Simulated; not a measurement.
# FeSr3O, HSE06: a self-consistent calculation at fixed positions

Program: an electronic-structure code (development build), plane waves with its own PAW datasets. The cell is a known structure type with other elements put in, at an estimated volume. It was generated, and needn't be a real material.

## Input

Lengths are in Å, energies in eV and positions fractional. Keys for the starting density, mixing and convergence are left out.

```yaml
crystal:
  lattice:
    - [4.960155, 0.0, 0.0]
    - [0.0, 4.960155, 0.0]
    - [0.0, 0.0, 4.960155]
  atoms:
    - { symbol: Fe, position: [0.5, 0.5, 0.5], spin: 4.0 }
    - { symbol: Sr, position: [0.5, 0.0, 0.0] }
    - { symbol: Sr, position: [0.0, 0.5, 0.0] }
    - { symbol: Sr, position: [0.0, 0.0, 0.5] }
    - { symbol: O, position: [0.0, 0.0, 0.0] }
kpoints:
  mp_grid: { grid: [2, 2, 2], shift: [0, 0, 0] }
magnetization:
  spin_polarized: true
scf:
  occupations: { method: cold, width: 0.0511 }
hamiltonian:
  pseudopotentials: { kind: paw }
  xc: hse06
basis:
  ecutwfc: 420
```

## Result

The hybrid ran on the mesh above. Its free energy and density were then corrected to a 4×4×4 mesh, by adding the change that a PBE run showed between the two meshes.

- Free energy: -15687.8107 eV per cell, -3137.5621 eV per atom (its zero depends on the PAW datasets)
- Valence electrons: 52
- Spin: collinear
- Total spin moment of the cell: about 3.5 μB

Electrons near each atom are the smooth valence density's integral over a sphere (radii in Å: Fe 1.40, Sr 1.40, O 0.95). The spheres may overlap, only waves up to 11 Å⁻¹ are summed, and the values aren't ionic charges. The spin moments are the program's own, from other spheres that don't overlap.

| Atom | Electrons | Spin moment, μB |
|---|---|---|
| Fe 1 | 15.08 | 3.18 |
| Sr 2 | 8.13 | 0.00 |
| Sr 3 | 8.13 | 0.00 |
| Sr 4 | 8.13 | 0.00 |
| O 5 | 5.73 | 0.00 |

Long-wave Fourier components of the smooth valence density, as its integral over the cell times exp(-iG·r), in electrons:

| h k l | d, Å | Re | Im |
|---|---|---|---|
| 0 0 1 | 4.960 | -1.42 | 0.00 |
| 0 1 0 | 4.960 | -1.42 | 0.00 |
| 1 0 0 | 4.960 | -1.42 | 0.00 |
| 0 1 1 | 3.507 | 11.9 | 0.00 |
| 0 1 -1 | 3.507 | 11.9 | 0.00 |
| 1 0 1 | 3.507 | 11.9 | 0.00 |
| 1 0 -1 | 3.507 | 11.9 | 0.00 |
| 1 1 0 | 3.507 | 11.9 | 0.00 |
| 1 -1 0 | 3.507 | 11.9 | 0.00 |
| 1 1 1 | 2.864 | -19.6 | 0.00 |
| 1 1 -1 | 2.864 | -19.6 | 0.00 |
| 1 -1 1 | 2.864 | -19.6 | 0.00 |
| 1 -1 -1 | 2.864 | -19.5 | 0.00 |
| 0 0 2 | 2.480 | 24.9 | 0.00 |

This state isn't known to be the ground state. A hybrid can settle in a wrong state on a partly filled d or f shell, so these values are doubtful.
